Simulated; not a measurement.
# CrAsO4, a composed functional: a self-consistent calculation at fixed positions

Program: an electronic-structure code (development build), plane waves with its own PAW datasets. The cell is a known structure type with other elements put in, at an estimated volume. It was generated, and needn't be a real material.

## Input

Lengths are in Å, energies in eV and positions fractional. Keys for the starting density, mixing and convergence are left out.

```yaml
crystal:
  lattice:
    - [-2.400325, 2.400325, 3.252685]
    - [2.400325, -2.400325, 3.252685]
    - [2.400325, 2.400325, -3.252685]
  atoms:
    - { symbol: Cr, position: [0.0, 0.0, 0.0], spin: 3.0 }
    - { symbol: As, position: [0.25, 0.75, 0.5] }
    - { symbol: O, position: [0.389, 0.35, 0.503] }
    - { symbol: O, position: [0.65, 0.153, 0.039] }
    - { symbol: O, position: [0.847, 0.886, 0.497] }
    - { symbol: O, position: [0.114, 0.611, 0.961] }
kpoints:
  mp_grid: { grid: [3, 3, 3], shift: [0, 0, 0] }
magnetization:
  spin_polarized: true
scf:
  occupations: { method: cold, width: 0.1606 }
hamiltonian:
  pseudopotentials: { kind: paw }
  xc:
    exchange: hjs_pbesol
    correlation: pbesol
    exx: { coeff: 0.276, omega: 0.153 }
basis:
  ecutwfc: 420
```

## Result

The hybrid ran on the mesh above. Its free energy and density were then corrected to a 5×5×5 mesh, by adding the change that a PBEsol run showed between the two meshes.

- Free energy: -10429.7077 eV per cell, -1738.2846 eV per atom (its zero depends on the PAW datasets)
- Valence electrons: 53
- k-points at the start of the run: 6
- Spin: collinear
- Total spin moment of the cell: about 1.0 μB

Electrons near each atom are the smooth valence density's integral over a sphere (radii in Å: Cr 1.40, As 1.40, O 0.95). The spheres may overlap, only waves up to 11 Å⁻¹ are summed, and the values aren't ionic charges. The spin moments are the program's own, from other spheres that don't overlap.

| Atom | Electrons | Spin moment, μB |
|---|---|---|
| Cr 1 | 14.18 | 1.83 |
| As 2 | 14.10 | -0.06 |
| O 3 | 5.57 | -0.28 |
| O 4 | 5.57 | -0.28 |
| O 5 | 5.57 | -0.28 |
| O 6 | 5.57 | -0.28 |

Long-wave Fourier components of the smooth valence density, as its integral over the cell times exp(-iG·r), in electrons:

| h k l | d, Å | Re | Im |
|---|---|---|---|
| 0 1 0 | 3.863 | 10.3 | 9.48 |
| 0 1 -1 | 3.863 | 10.3 | -9.48 |
| 1 0 0 | 3.863 | 10.3 | -9.48 |
| 1 0 -1 | 3.863 | 10.3 | 9.48 |
| 0 0 1 | 3.395 | -0.98 | 0.00 |
| 1 -1 0 | 3.395 | -0.98 | 0.00 |
| 1 1 -1 | 3.253 | 0.98 | 0.00 |
| 1 -1 1 | 2.400 | 1.83 | 0.00 |
| 1 -1 -1 | 2.400 | 1.83 | 0.00 |
| 0 2 -1 | 2.349 | 16.0 | -14.2 |
| 1 1 0 | 2.349 | 16.0 | 14.2 |
| 1 1 -2 | 2.349 | 16.0 | 14.2 |
| 2 0 -1 | 2.349 | 16.0 | -14.2 |
| 0 1 1 | 2.039 | 4.71 | -8.31 |

This state isn't known to be the ground state.
